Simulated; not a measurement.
# La4Se3O4, a composed functional: a self-consistent calculation at fixed positions

Program: an electronic-structure code (development build), plane waves with its own PAW datasets. The cell is strained, with displaced atoms. It was generated, and needn't be a real material.

## Input

Lengths are in Å, energies in eV and positions fractional. Keys for the starting density, mixing and convergence are left out.

```yaml
crystal:
  lattice:
    - [-8.734445, -0.034116, 0.071158]
    - [-0.016281, -4.207677, 0.00067]
    - [-0.046455, 2.102762, 6.593289]
  atoms:
    - { symbol: La, position: [0.98802, 0.975366, 0.961461] }
    - { symbol: La, position: [0.505166, 0.999833, 0.046915] }
    - { symbol: La, position: [0.748926, 0.704567, 0.393565] }
    - { symbol: La, position: [0.246956, 0.670189, 0.361704] }
    - { symbol: Se, position: [0.640802, 0.360146, 0.709247] }
    - { symbol: Se, position: [0.364564, 0.376575, 0.726395] }
    - { symbol: Se, position: [0.007419, 0.302952, 0.61434] }
    - { symbol: O, position: [0.747859, 0.094242, 0.185942] }
    - { symbol: O, position: [0.252292, 0.081947, 0.199117] }
    - { symbol: O, position: [0.00208, 0.578702, 0.166147] }
    - { symbol: O, position: [0.481905, 0.609088, 0.26507] }
kpoints:
  mp_grid: { grid: [2, 5, 3], shift: [0.5, 0.0, 0.0] }
magnetization:
  spin_polarized: false
scf:
  occupations: { method: fermi_dirac, width: 0.0403 }
  lower_state_search: "off"
hamiltonian:
  pseudopotentials: { kind: paw }
  xc: { exchange: { pbe: 0.47, b88: 0.53 }, correlation: vwn5 }
basis:
  ecutwfc: 420
```

## Result

- Free energy: -44180.5260 eV per cell, -4016.4115 eV per atom (its zero depends on the PAW datasets)
- Energy extrapolated to zero smearing: -44180.5260 eV per cell
- Valence electrons: 116
- k-points at the start of the run: 15
- Spin: not polarised

Electrons near each atom are the smooth valence density's integral over a sphere (radii in Å: La 1.40, Se 1.40, O 0.95). The spheres may overlap, only waves up to 11 Å⁻¹ are summed, and the values aren't ionic charges.

| Atom | Electrons |
|---|---|
| La 1 | 8.12 |
| La 2 | 8.24 |
| La 3 | 8.13 |
| La 4 | 8.36 |
| Se 5 | 15.15 |
| Se 6 | 15.09 |
| Se 7 | 15.10 |
| O 8 | 5.69 |
| O 9 | 5.70 |
| O 10 | 5.64 |
| O 11 | 5.75 |

Long-wave Fourier components of the smooth valence density, as the integral over the cell of the density times exp(-iG·r), in electrons:

| h k l | d, Å | Re | Im |
|---|---|---|---|
| 1 0 0 | 8.733 | -4.41 | -0.20 |
| 0 0 1 | 6.593 | -6.28 | 4.39 |
| 1 0 1 | 5.304 | -5.38 | -4.21 |
| 1 0 -1 | 5.221 | -1.95 | 3.29 |
| 2 0 0 | 4.367 | 8.66 | 0.29 |
| 0 1 0 | 4.009 | -14.0 | -18.8 |
| 0 1 -1 | 4.008 | -11.7 | 22.0 |
| 2 0 1 | 3.668 | 9.06 | 14.1 |
| 1 1 0 | 3.660 | 6.38 | 2.76 |
| 1 1 -1 | 3.646 | 3.32 | -0.58 |
| 1 -1 1 | 3.639 | 2.70 | 3.48 |
| 1 -1 0 | 3.626 | 5.13 | 2.52 |
| 2 0 -1 | 3.613 | 7.06 | -8.81 |
| 0 0 2 | 3.296 | -25.7 | -21.5 |

This state isn't known to be the ground state.
